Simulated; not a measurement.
# NCSiH5, PBE: a self-consistent calculation at fixed positions

Program: an electronic-structure code (development build), plane waves with its own PAW datasets. The system is an isolated atom, molecule or cluster in a periodic box.

## Input

Lengths are in Å, energies in eV and positions fractional. Keys for the starting density, mixing and convergence are left out.

```yaml
crystal:
  lattice:
    - [12.548914, 0.0, 0.0]
    - [0.0, 13.540711, 0.0]
    - [0.0, 0.0, 13.519779]
  atoms:
    - { symbol: "N", position: [0.519543195, 0.439915775, 0.609715846] }
    - { symbol: C, position: [0.484157663, 0.53153219, 0.554147819] }
    - { symbol: Si, position: [0.454476014, 0.529253064, 0.441237535] }
    - { symbol: H, position: [0.579520933, 0.415234773, 0.577330148] }
    - { symbol: H, position: [0.455193961, 0.38968084, 0.606665549] }
    - { symbol: H, position: [0.477624909, 0.597510797, 0.601125194] }
    - { symbol: H, position: [0.420479067, 0.61031916, 0.394906454] }
    - { symbol: H, position: [0.459261732, 0.43977781, 0.390284154] }
kpoints:
  mp_grid: { grid: [1, 1, 1], shift: [0.0, 0.0, 0.0] }
magnetization:
  spin_polarized: false
scf:
  occupations: { method: gaussian, width: 0.0756 }
  lower_state_search: "off"
hamiltonian:
  pseudopotentials: { kind: paw }
  xc: pbe
basis:
  ecutwfc: 420
```

## Result

- Free energy: -1347.2933 eV per cell, -168.4117 eV per atom (its zero depends on the PAW datasets)
- Energy extrapolated to zero smearing: -1347.2933 eV per cell
- Valence electrons: 18
- k-points at the start of the run: 1
- Spin: not polarised

Electrons near each atom are the smooth valence density's integral over a sphere (radii in Å: N 1.02, C 1.06, Si 1.40, H 0.66). The spheres may overlap, only waves up to 11 Å⁻¹ are summed, and the values aren't ionic charges.

| Atom | Electrons |
|---|---|
| N 1 | 5.43 |
| C 2 | 4.42 |
| Si 3 | 4.70 |
| H 4 | 1.14 |
| H 5 | 0.89 |
| H 6 | 0.86 |
| H 7 | 0.81 |
| H 8 | 0.77 |

Long-wave Fourier components of the smooth valence density, as its integral over the cell times exp(-iG·r), in electrons:

| h k l | d, Å | Re | Im |
|---|---|---|---|
| 0 1 0 | 13.541 | -16.2 | -0.61 |
| 0 0 1 | 13.520 | -14.8 | 3.60 |
| 1 0 0 | 12.549 | -16.8 | -1.44 |
| 0 1 1 | 9.567 | 14.9 | -3.01 |
| 0 1 -1 | 9.567 | 11.8 | 3.49 |
| 1 1 0 | 9.204 | 16.0 | 1.91 |
| 1 -1 0 | 9.204 | 14.3 | 0.60 |
| 1 0 1 | 9.197 | 12.8 | -2.31 |
| 1 0 -1 | 9.197 | 14.9 | 4.85 |
| 1 1 1 | 7.608 | -13.7 | 1.87 |
| 1 1 -1 | 7.608 | -12.7 | -4.68 |
| 1 -1 1 | 7.608 | -9.53 | 2.37 |
| 1 -1 -1 | 7.608 | -14.2 | -4.01 |
| 0 2 0 | 6.770 | 11.5 | 1.17 |

This state isn't known to be the ground state.
